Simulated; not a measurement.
# Os3Si4La2, r2SCAN +U: a self-consistent calculation at fixed positions

Program: an electronic-structure code (development build), plane waves with its own PAW datasets. The cell is a crystal's, with a point defect. It was generated, and needn't be a real material.

## Input

Lengths are in Å, energies in eV and positions fractional. Keys for the starting density, mixing and convergence are left out.

```yaml
crystal:
  lattice:
    - [-2.015683, 6.336914, 5.128778]
    - [4.177039, 0.006165, 0.053084]
    - [2.028014, 2.156303, -5.178727]
  atoms:
    - { symbol: Os, position: [0.897814, 0.244965, 0.360478] }
    - { symbol: Os, position: [0.15511, 0.726918, 0.675231] }
    - { symbol: Os, position: [0.612009, 0.658768, 0.128016] }
    - { symbol: Si, position: [0.181835, 0.374337, 0.443698] }
    - { symbol: Si, position: [0.674069, 0.377033, 0.924536] }
    - { symbol: Si, position: [0.315837, 0.72172, 0.061585] }
    - { symbol: Si, position: [0.808843, 0.661351, 0.571652] }
    - { symbol: La, position: [0.025141, 0.032586, 0.001012] }
    - { symbol: La, position: [0.495581, 0.868263, 0.576276] }
kpoints:
  mp_grid: { grid: [3, 5, 4], shift: [0.0, 0.0, 0.5] }
magnetization:
  spin_polarized: false
scf:
  occupations: { method: fermi_dirac, width: 0.0139 }
  lower_state_search: "off"
hamiltonian:
  pseudopotentials: { kind: paw }
  xc: r2scan
  hubbard:
    projectors: all-electron-ortho-atomic
    sites: [{ species: Os, l: d, u_eff: 3.21 }]
basis:
  ecutwfc: 500
```

## Result

- Free energy: -49270.3518 eV per cell, -5474.4835 eV per atom (its zero depends on the PAW datasets)
- Energy extrapolated to zero smearing: -49270.3496 eV per cell
- Valence electrons: 86
- k-points at the start of the run: 30
- Spin: not polarised

Electrons near each atom are the smooth valence density's integral over a sphere (radii in Å: Os 1.40, Si 1.40, La 1.40). The spheres may overlap, only waves up to 11 Å⁻¹ are summed, and the values aren't ionic charges.

| Atom | Electrons |
|---|---|
| Os 1 | 14.98 |
| Os 2 | 15.09 |
| Os 3 | 15.02 |
| Si 4 | 3.81 |
| Si 5 | 3.80 |
| Si 6 | 3.68 |
| Si 7 | 3.47 |
| La 8 | 8.21 |
| La 9 | 8.32 |

Eigenvalues of the Hubbard occupation matrices (for one spin):

- Os 1 5d: 0.58 0.70 0.74 0.80 0.81
- Os 2 5d: 0.63 0.71 0.75 0.77 0.80
- Os 3 5d: 0.64 0.68 0.74 0.78 0.82

Long-wave Fourier components of the smooth valence density, as its integral over the cell times exp(-iG·r), in electrons:

| h k l | d, Å | Re | Im |
|---|---|---|---|
| 1 0 0 | 7.829 | 8.39 | 4.37 |
| 0 0 1 | 5.396 | -4.45 | -3.98 |
| 1 0 -1 | 5.191 | -25.2 | 2.64 |
| 1 0 1 | 3.947 | 9.62 | 6.32 |
| 2 0 0 | 3.914 | 7.20 | -12.8 |
| 0 1 0 | 3.908 | -1.98 | 13.5 |
| 1 -1 -1 | 3.841 | 7.54 | 7.39 |
| 2 0 -1 | 3.714 | -7.80 | -6.44 |
| 1 -1 0 | 3.701 | -4.33 | 11.2 |
| 0 1 1 | 3.681 | -14.3 | 8.04 |
| 1 1 0 | 3.323 | 13.7 | -17.0 |
| 2 -1 -1 | 3.255 | 2.66 | -6.53 |
| 1 1 1 | 2.982 | -13.7 | -2.70 |
| 2 -1 0 | 2.973 | -14.3 | 9.19 |

This state isn't known to be the ground state.
